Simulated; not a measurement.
# Ga2Na6, r2SCAN: a self-consistent calculation at fixed positions

Program: an electronic-structure code (development build), plane waves with its own PAW datasets. The cell is a known structure type with other elements put in, then strained and with its atoms displaced. It was generated, and needn't be a real material.

## Input

Lengths are in Å, energies in eV and positions fractional. Keys for the starting density, mixing and convergence are left out.

```yaml
crystal:
  lattice:
    - [5.203538, 0.004598, -0.015643]
    - [-2.597787, 4.536505, 0.017515]
    - [-0.02774, 0.019848, 9.213264]
  atoms:
    - { symbol: Ga, position: [0.310829, 0.635166, 0.251474] }
    - { symbol: Ga, position: [0.691311, 0.389472, 0.749433] }
    - { symbol: Na, position: [0.023581, 0.033859, 0.248682] }
    - { symbol: Na, position: [0.970954, 0.981127, 0.751907] }
    - { symbol: Na, position: [0.322112, 0.644803, 0.585328] }
    - { symbol: Na, position: [0.652387, 0.328207, 0.085491] }
    - { symbol: Na, position: [0.307267, 0.662684, 0.914525] }
    - { symbol: Na, position: [0.635232, 0.351353, 0.428737] }
kpoints:
  mp_grid: { grid: [4, 4, 2], shift: [0.5, 0.5, 0.5] }
magnetization:
  spin_polarized: false
scf:
  occupations: { method: gaussian, width: 0.02 }
  lower_state_search: "off"
hamiltonian:
  pseudopotentials: { kind: paw }
  xc: r2scan
basis:
  ecutwfc: 500
```

## Result

- Free energy: -16511.4450 eV per cell, -2063.9306 eV per atom (its zero depends on the PAW datasets)
- Energy extrapolated to zero smearing: -16511.4450 eV per cell
- Valence electrons: 80
- k-points at the start of the run: 16
- Spin: not polarised

Electrons near each atom are the smooth valence density's integral over a sphere (radii in Å: Ga 1.40, Na 1.40). The spheres may overlap, only waves up to 11 Å⁻¹ are summed, and the values aren't ionic charges.

| Atom | Electrons |
|---|---|
| Ga 1 | 11.78 |
| Ga 2 | 11.80 |
| Na 3 | 8.32 |
| Na 4 | 8.34 |
| Na 5 | 8.30 |
| Na 6 | 8.27 |
| Na 7 | 8.29 |
| Na 8 | 8.29 |

Long-wave Fourier components of the smooth valence density, as its integral over the cell times exp(-iG·r), in electrons:

| h k l | d, Å | Re | Im |
|---|---|---|---|
| 0 0 1 | 9.213 | -0.35 | 0.67 |
| 0 0 2 | 4.606 | -21.6 | -0.57 |
| 0 1 0 | 4.539 | -17.4 | 0.17 |
| 1 0 0 | 4.518 | -8.41 | -1.71 |
| 1 -1 0 | 4.511 | -6.30 | -1.03 |
| 0 1 1 | 4.079 | 1.85 | -1.52 |
| 0 1 -1 | 4.065 | 1.73 | 1.74 |
| 1 -1 -1 | 4.063 | -8.82 | 0.35 |
| 1 0 -1 | 4.061 | 11.0 | -1.38 |
| 1 0 1 | 4.051 | -8.05 | 1.42 |
| 1 -1 1 | 4.040 | 4.12 | -0.14 |
| 0 1 2 | 3.240 | -9.40 | -1.14 |
| 1 -1 -2 | 3.235 | -12.5 | -2.46 |
| 1 0 -2 | 3.231 | -15.1 | -0.84 |

This state isn't known to be the ground state.
